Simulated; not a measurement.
# EuS2Rb, PBE: a self-consistent calculation at fixed positions

Program: an electronic-structure code (development build), plane waves with its own PAW datasets. The cell matches entry 4030795 of the Crystallography Open Database, at 1.013 times its volume per atom.

## Input

Lengths are in Å, energies in eV and positions fractional. Keys for the starting density, mixing and convergence are left out.

```yaml
crystal:
  lattice:
    - [2.071701, 3.58829, 0.0]
    - [-2.071701, 3.58829, 0.0]
    - [-2.071701, 1.196093, 7.662179]
  atoms:
    - { symbol: Eu, position: [0.5, 1.0, 0.5] }
    - { symbol: S, position: [0.2319, 0.5362, 0.6957] }
    - { symbol: S, position: [0.7681, 0.4638, 0.3043] }
    - { symbol: Rb, position: [0.0, 0.0, 0.0] }
kpoints:
  mp_grid: { grid: [5, 5, 3], shift: [0.0, 0.5, 0.0] }
magnetization:
  spin_polarized: false
scf:
  occupations: { method: fermi_dirac }
  lower_state_search: "off"
hamiltonian:
  pseudopotentials: { kind: paw }
  xc: pbe
basis:
  ecutwfc: 420
```

## Result

- Free energy: -13838.3542 eV per cell, -3459.5886 eV per atom (its zero depends on the PAW datasets)
- Energy extrapolated to zero smearing: -13837.9434 eV per cell
- Valence electrons: 38
- k-points at the start of the run: 24
- Spin: not polarised

Electrons near each atom are the smooth valence density's integral over a sphere (radii in Å: Eu 1.40, S 1.32, Rb 1.40). The spheres may overlap, only waves up to 11 Å⁻¹ are summed, and the values aren't ionic charges.

| Atom | Electrons |
|---|---|
| Eu 1 | 14.68 |
| S 2 | 5.33 |
| S 3 | 5.33 |
| Rb 4 | 7.48 |

Long-wave Fourier components of the smooth valence density, as its integral over the cell times exp(-iG·r), in electrons:

| h k l | d, Å | Re | Im |
|---|---|---|---|
| 0 0 1 | 7.662 | -11.1 | 0.00 |
| 0 0 2 | 3.831 | 11.0 | 0.00 |
| 1 0 0 | 3.545 | -5.07 | 0.00 |
| 1 1 0 | 3.545 | -5.07 | 0.00 |
| 0 1 1 | 3.545 | -5.07 | 0.00 |
| 1 1 1 | 3.425 | 9.12 | 0.00 |
| 1 0 -1 | 3.425 | 9.12 | 0.00 |
| 0 1 0 | 3.425 | 9.12 | 0.00 |
| 1 0 1 | 3.044 | 18.9 | 0.00 |
| 1 1 -1 | 3.044 | 18.9 | 0.00 |
| 0 1 2 | 3.044 | 18.9 | 0.00 |
| 1 0 -2 | 2.829 | -2.66 | 0.00 |
| 1 1 2 | 2.829 | -2.66 | 0.00 |
| 0 1 -1 | 2.829 | -2.66 | 0.00 |

This state isn't known to be the ground state.
